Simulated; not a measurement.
# SnTe, PBE: a self-consistent calculation at fixed positions

Program: an electronic-structure code (development build), plane waves with its own PAW datasets. The cell matches entry 1539753 of the Crystallography Open Database, at 0.994 times its volume per atom.

## Input

Lengths are in Å, energies in eV and positions fractional. Keys for the starting density, mixing and convergence are left out.

```yaml
crystal:
  lattice:
    - [0.0, 3.139095, 3.139095]
    - [3.139095, 0.0, 3.139095]
    - [3.139095, 3.139095, 0.0]
  atoms:
    - { symbol: Sn, position: [0.0, 0.0, 0.0] }
    - { symbol: Te, position: [0.5, 0.5, 0.5] }
kpoints:
  mp_grid: { grid: [5, 5, 5], shift: [0.0, 0.0, 0.0] }
magnetization:
  spin_polarized: false
scf:
  occupations: { method: fermi_dirac }
  lower_state_search: "off"
hamiltonian:
  pseudopotentials: { kind: paw }
  xc: pbe
basis:
  ecutwfc: 420
```

## Result

- Free energy: -13004.7190 eV per cell, -6502.3595 eV per atom (its zero depends on the PAW datasets)
- Energy extrapolated to zero smearing: -13004.7164 eV per cell
- Valence electrons: 30
- k-points at the start of the run: 10
- Spin: not polarised

Electrons near each atom are the smooth valence density's integral over a sphere (radii in Å: Sn 1.40, Te 1.40). The spheres may overlap, only waves up to 11 Å⁻¹ are summed, and the values aren't ionic charges.

| Atom | Electrons |
|---|---|
| Sn 1 | 12.06 |
| Te 2 | 14.11 |

Long-wave Fourier components of the smooth valence density, as its integral over the cell times exp(-iG·r), in electrons:

| h k l | d, Å | Re | Im |
|---|---|---|---|
| 0 1 0 | 3.625 | -1.53 | 0.00 |
| 1 0 0 | 3.625 | -1.53 | 0.00 |
| 0 0 1 | 3.625 | -1.53 | 0.00 |
| 1 1 1 | 3.625 | -1.53 | 0.00 |
| 0 1 1 | 3.139 | 18.2 | 0.00 |
| 1 0 1 | 3.139 | 18.2 | 0.00 |
| 1 1 0 | 3.139 | 18.2 | 0.00 |
| 0 1 -1 | 2.220 | 12.8 | 0.00 |
| 1 0 -1 | 2.220 | 12.8 | 0.00 |
| 1 1 2 | 2.220 | 12.8 | 0.00 |
| 1 2 1 | 2.220 | 12.8 | 0.00 |
| 1 -1 0 | 2.220 | 12.8 | 0.00 |
| 2 1 1 | 2.220 | 12.8 | 0.00 |
| 0 1 2 | 1.893 | -0.66 | 0.00 |

This state isn't known to be the ground state.
